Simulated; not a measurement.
# LaS, a composed functional: a self-consistent calculation at fixed positions

Program: an electronic-structure code (development build), plane waves with its own PAW datasets. The cell is a known structure type with other elements put in, at an estimated volume. It was generated, and needn't be a real material.

## Input

Lengths are in Å, energies in eV and positions fractional. Keys for the starting density, mixing and convergence are left out.

```yaml
crystal:
  lattice:
    - [0.0, 2.866815, 2.866815]
    - [2.866815, 0.0, 2.866815]
    - [2.866815, 2.866815, 0.0]
  atoms:
    - { symbol: La, position: [0.0, 0.0, 0.0] }
    - { symbol: S, position: [0.5, 0.5, 0.5] }
kpoints:
  mp_grid: { grid: [5, 5, 5], shift: [0.0, 0.0, 0.0] }
magnetization:
  spin_polarized: false
scf:
  occupations: { method: fermi_dirac }
  lower_state_search: "off"
hamiltonian:
  pseudopotentials: { kind: paw }
  xc: { exchange: r2scan, correlation: pbesol }
basis:
  ecutwfc: 500
```

## Result

- Free energy: -7188.4380 eV per cell, -3594.2190 eV per atom (its zero depends on the PAW datasets)
- Energy extrapolated to zero smearing: -7188.4214 eV per cell
- Valence electrons: 17
- k-points at the start of the run: 10
- Spin: not polarised

Electrons near each atom are the smooth valence density's integral over a sphere (radii in Å: La 1.40, S 1.32). The spheres may overlap, only waves up to 11 Å⁻¹ are summed, and the values aren't ionic charges.

| Atom | Electrons |
|---|---|
| La 1 | 8.29 |
| S 2 | 5.58 |

Long-wave Fourier components of the smooth valence density, as its integral over the cell times exp(-iG·r), in electrons:

| h k l | d, Å | Re | Im |
|---|---|---|---|
| 0 0 1 | 3.310 | 1.53 | 0.00 |
| 0 1 0 | 3.310 | 1.53 | 0.00 |
| 1 0 0 | 3.310 | 1.53 | 0.00 |
| 1 1 1 | 3.310 | 1.53 | 0.00 |
| 0 1 1 | 2.867 | 6.17 | 0.00 |
| 1 0 1 | 2.867 | 6.17 | 0.00 |
| 1 1 0 | 2.867 | 6.17 | 0.00 |
| 0 1 -1 | 2.027 | 2.31 | 0.00 |
| 1 0 -1 | 2.027 | 2.31 | 0.00 |
| 1 1 2 | 2.027 | 2.31 | 0.00 |
| 1 -1 0 | 2.027 | 2.31 | 0.00 |
| 1 2 1 | 2.027 | 2.31 | 0.00 |
| 2 1 1 | 2.027 | 2.31 | 0.00 |
| 0 1 2 | 1.729 | 0.42 | 0.00 |

This state isn't known to be the ground state.
